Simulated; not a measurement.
# TeP2, a composed functional: a self-consistent calculation at fixed positions

Program: an electronic-structure code (development build), plane waves with its own PAW datasets. The cell is a known structure type with other elements put in, at an estimated volume. It was generated, and needn't be a real material.

## Input

Lengths are in Å, energies in eV and positions fractional. Keys for the starting density, mixing and convergence are left out.

```yaml
crystal:
  lattice:
    - [0.0, 3.498869, 3.498869]
    - [3.498869, 0.0, 3.498869]
    - [3.498869, 3.498869, 0.0]
  atoms:
    - { symbol: Te, position: [0.0, 0.0, 0.0] }
    - { symbol: P, position: [0.25, 0.25, 0.25] }
    - { symbol: P, position: [0.75, 0.75, 0.75] }
kpoints:
  mp_grid: { grid: [5, 5, 5], shift: [0.0, 0.0, 0.0] }
magnetization:
  spin_polarized: false
scf:
  occupations: { method: gaussian, width: 0.0897 }
  lower_state_search: "off"
hamiltonian:
  pseudopotentials: { kind: paw }
  xc: { exchange: r2scan, correlation: pbesol }
basis:
  ecutwfc: 500
```

## Result

- Free energy: -8523.4684 eV per cell, -2841.1561 eV per atom (its zero depends on the PAW datasets)
- Energy extrapolated to zero smearing: -8523.4632 eV per cell
- Valence electrons: 26
- k-points at the start of the run: 10
- Spin: not polarised

Electrons near each atom are the smooth valence density's integral over a sphere (radii in Å: Te 1.40, P 1.39). The spheres may overlap, only waves up to 11 Å⁻¹ are summed, and the values aren't ionic charges.

| Atom | Electrons |
|---|---|
| Te 1 | 13.77 |
| P 2 | 3.95 |
| P 3 | 3.95 |

Long-wave Fourier components of the smooth valence density, as its integral over the cell times exp(-iG·r), in electrons:

| h k l | d, Å | Re | Im |
|---|---|---|---|
| 0 0 1 | 4.040 | 11.4 | 0.00 |
| 0 1 0 | 4.040 | 11.4 | 0.00 |
| 1 0 0 | 4.040 | 11.4 | 0.00 |
| 1 1 1 | 4.040 | 11.4 | 0.00 |
| 0 1 1 | 3.499 | 5.93 | 0.00 |
| 1 0 1 | 3.499 | 5.93 | 0.00 |
| 1 1 0 | 3.499 | 5.93 | 0.00 |
| 0 1 -1 | 2.474 | 9.59 | 0.00 |
| 1 0 -1 | 2.474 | 9.59 | 0.00 |
| 1 1 2 | 2.474 | 9.59 | 0.00 |
| 1 2 1 | 2.474 | 9.59 | 0.00 |
| 1 -1 0 | 2.474 | 9.59 | 0.00 |
| 2 1 1 | 2.474 | 9.59 | 0.00 |
| 0 1 2 | 2.110 | 6.35 | 0.00 |

This state isn't known to be the ground state.
